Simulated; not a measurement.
# Hg2Cr6O12, PBE +U: a self-consistent calculation at fixed positions

Program: an electronic-structure code (development build), plane waves with its own PAW datasets. The cell is a known structure type with other elements put in, at an estimated volume. It was generated, and needn't be a real material.

## Input

Lengths are in Å, energies in eV and positions fractional. Keys for the starting density, mixing and convergence are left out.

```yaml
crystal:
  lattice:
    - [0.0, 5.78326962, 4.49896247]
    - [-2.50423351, 4.33745493, 0.0]
    - [5.00846702, 2.89164024, -4.49896247]
  atoms:
    - { symbol: Hg, position: [0.41699, 0.58306, 0.29148] }
    - { symbol: Hg, position: [0.91699, 0.58306, 0.79148] }
    - { symbol: Cr, position: [0.01315, 0.9869, 0.4934] }
    - { symbol: Cr, position: [0.51315, 0.9869, 0.9934] }
    - { symbol: Cr, position: [0.4288, 0.5712, 0.7856] }
    - { symbol: Cr, position: [0.9288, 0.5712, 0.2856] }
    - { symbol: Cr, position: [0.02539, 0.97456, 0.98733] }
    - { symbol: Cr, position: [0.52539, 0.97456, 0.48733] }
    - { symbol: O, position: [0.3839, 0.4711, 0.5304] }
    - { symbol: O, position: [0.8839, 0.4711, 0.0304] }
    - { symbol: O, position: [0.23405, 0.0608, 0.38055] }
    - { symbol: O, position: [0.73405, 0.0608, 0.88055] }
    - { symbol: O, position: [0.08905, 0.7611, 0.23555] }
    - { symbol: O, position: [0.58905, 0.7611, 0.73555] }
    - { symbol: O, position: [0.3871, 0.7511, 0.0512] }
    - { symbol: O, position: [0.8871, 0.7511, 0.5512] }
    - { symbol: O, position: [0.07325, 0.1024, 0.73735] }
    - { symbol: O, position: [0.57325, 0.1024, 0.23735] }
    - { symbol: O, position: [0.21145, 0.4747, 0.87555] }
    - { symbol: O, position: [0.71145, 0.4747, 0.37555] }
kpoints:
  mp_grid: { grid: [4, 5, 3], shift: [0.5, 0.5, 0.5] }
magnetization:
  spin_polarized: true
scf:
  occupations: { method: fermi_dirac }
hamiltonian:
  pseudopotentials: { kind: paw }
  xc: pbe
  hubbard:
    projectors: all-electron-ortho-atomic
    sites: [{ species: Cr, l: d, u_eff: 2.54 }]
basis:
  ecutwfc: 420
```

## Result

- Free energy: -54677.8945 eV per cell, -2733.8947 eV per atom (its zero depends on the PAW datasets)
- Energy extrapolated to zero smearing: -54677.7959 eV per cell
- Valence electrons: 196
- k-points at the start of the run: 30
- Spin: collinear
- Total spin moment of the cell: about 16.2 μB

Electrons near each atom are the smooth valence density's integral over a sphere (radii in Å: Hg 1.40, Cr 1.40, O 0.95). The spheres may overlap, only waves up to 11 Å⁻¹ are summed, and the values aren't ionic charges. The spin moments are the program's own, from other spheres that don't overlap.

| Atom | Electrons | Spin moment, μB |
|---|---|---|
| Hg 1 | 20.43 | -0.32 |
| Hg 2 | 20.43 | -0.32 |
| Cr 3 | 13.79 | 2.48 |
| Cr 4 | 13.79 | 2.48 |
| Cr 5 | 13.79 | 2.50 |
| Cr 6 | 13.79 | 2.50 |
| Cr 7 | 13.97 | 2.48 |
| Cr 8 | 13.97 | 2.48 |
| O 9 | 5.84 | -0.12 |
| O 10 | 5.84 | -0.12 |
| O 11 | 5.84 | -0.13 |
| O 12 | 5.84 | -0.13 |
| O 13 | 5.84 | -0.13 |
| O 14 | 5.84 | -0.13 |
| O 15 | 5.84 | -0.12 |
| O 16 | 5.84 | -0.12 |
| O 17 | 5.84 | -0.12 |
| O 18 | 5.84 | -0.12 |
| O 19 | 5.84 | -0.12 |
| O 20 | 5.84 | -0.12 |

Long-wave Fourier components of the smooth valence density, as its integral over the cell times exp(-iG·r), in electrons:

| h k l | d, Å | Re | Im |
|---|---|---|---|
| 1 0 -1 | 4.499 | 10.5 | -9.13 |
| 1 1 -1 | 4.130 | -3.45 | 10.3 |
| 1 0 1 | 4.130 | -3.47 | 10.3 |
| 1 1 1 | 4.130 | -3.47 | -10.3 |
| 0 0 2 | 3.649 | -3.91 | 34.9 |
| 0 1 0 | 3.649 | -3.90 | 34.9 |
| 2 1 0 | 3.649 | -3.91 | -34.8 |
| 0 1 2 | 2.663 | 50.4 | -21.3 |
| 2 0 0 | 2.663 | 50.4 | 21.3 |
| 2 1 -2 | 2.663 | 50.4 | 21.3 |
| 0 1 -2 | 2.504 | 47.7 | 0.41 |
| 2 1 2 | 2.504 | 47.7 | 0.43 |
| 2 2 0 | 2.504 | 47.7 | -0.44 |
| 1 0 -3 | 2.292 | -3.70 | -4.26 |

This state isn't known to be the ground state.
